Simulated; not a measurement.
# AgBr, PBE: a self-consistent calculation at fixed positions

Program: an electronic-structure code (development build), plane waves with its own PAW datasets. The cell matches entry 9011682 of the Crystallography Open Database, at 1.029 times its volume per atom.

## Input

Lengths are in Å, energies in eV and positions fractional. Keys for the starting density, mixing and convergence are left out.

```yaml
crystal:
  lattice:
    - [0.0, 2.913954, 2.913954]
    - [2.913954, 0.0, 2.913954]
    - [2.913954, 2.913954, 0.0]
  atoms:
    - { symbol: Ag, position: [0.5, 0.5, 0.5] }
    - { symbol: Br, position: [0.0, 0.0, 0.0] }
kpoints:
  mp_grid: { grid: [5, 5, 5], shift: [0.0, 0.0, 0.0] }
magnetization:
  spin_polarized: false
scf:
  occupations: { method: fermi_dirac }
  lower_state_search: "off"
hamiltonian:
  pseudopotentials: { kind: paw }
  xc: pbe
basis:
  ecutwfc: 420
```

## Result

- Free energy: -10374.3620 eV per cell, -5187.1810 eV per atom (its zero depends on the PAW datasets)
- Energy extrapolated to zero smearing: -10374.3613 eV per cell
- Valence electrons: 26
- k-points at the start of the run: 10
- Spin: not polarised

Electrons near each atom are the smooth valence density's integral over a sphere (radii in Å: Ag 1.40, Br 1.40). The spheres may overlap, only waves up to 11 Å⁻¹ are summed, and the values aren't ionic charges.

| Atom | Electrons |
|---|---|
| Ag 1 | 17.85 |
| Br 2 | 6.06 |

Long-wave Fourier components of the smooth valence density, as its integral over the cell times exp(-iG·r), in electrons:

| h k l | d, Å | Re | Im |
|---|---|---|---|
| 0 0 1 | 3.365 | -10.2 | 0.00 |
| 0 1 0 | 3.365 | -10.2 | 0.00 |
| 1 0 0 | 3.365 | -10.2 | 0.00 |
| 1 1 1 | 3.365 | -10.2 | 0.00 |
| 0 1 1 | 2.914 | 15.1 | 0.00 |
| 1 0 1 | 2.914 | 15.1 | 0.00 |
| 1 1 0 | 2.914 | 15.1 | 0.00 |
| 0 1 -1 | 2.061 | 9.69 | 0.00 |
| 1 0 -1 | 2.061 | 9.69 | 0.00 |
| 1 1 2 | 2.061 | 9.69 | 0.00 |
| 1 2 1 | 2.061 | 9.69 | 0.00 |
| 1 -1 0 | 2.061 | 9.69 | 0.00 |
| 2 1 1 | 2.061 | 9.69 | 0.00 |
| 0 1 2 | 1.757 | -6.70 | 0.00 |

This state isn't known to be the ground state.
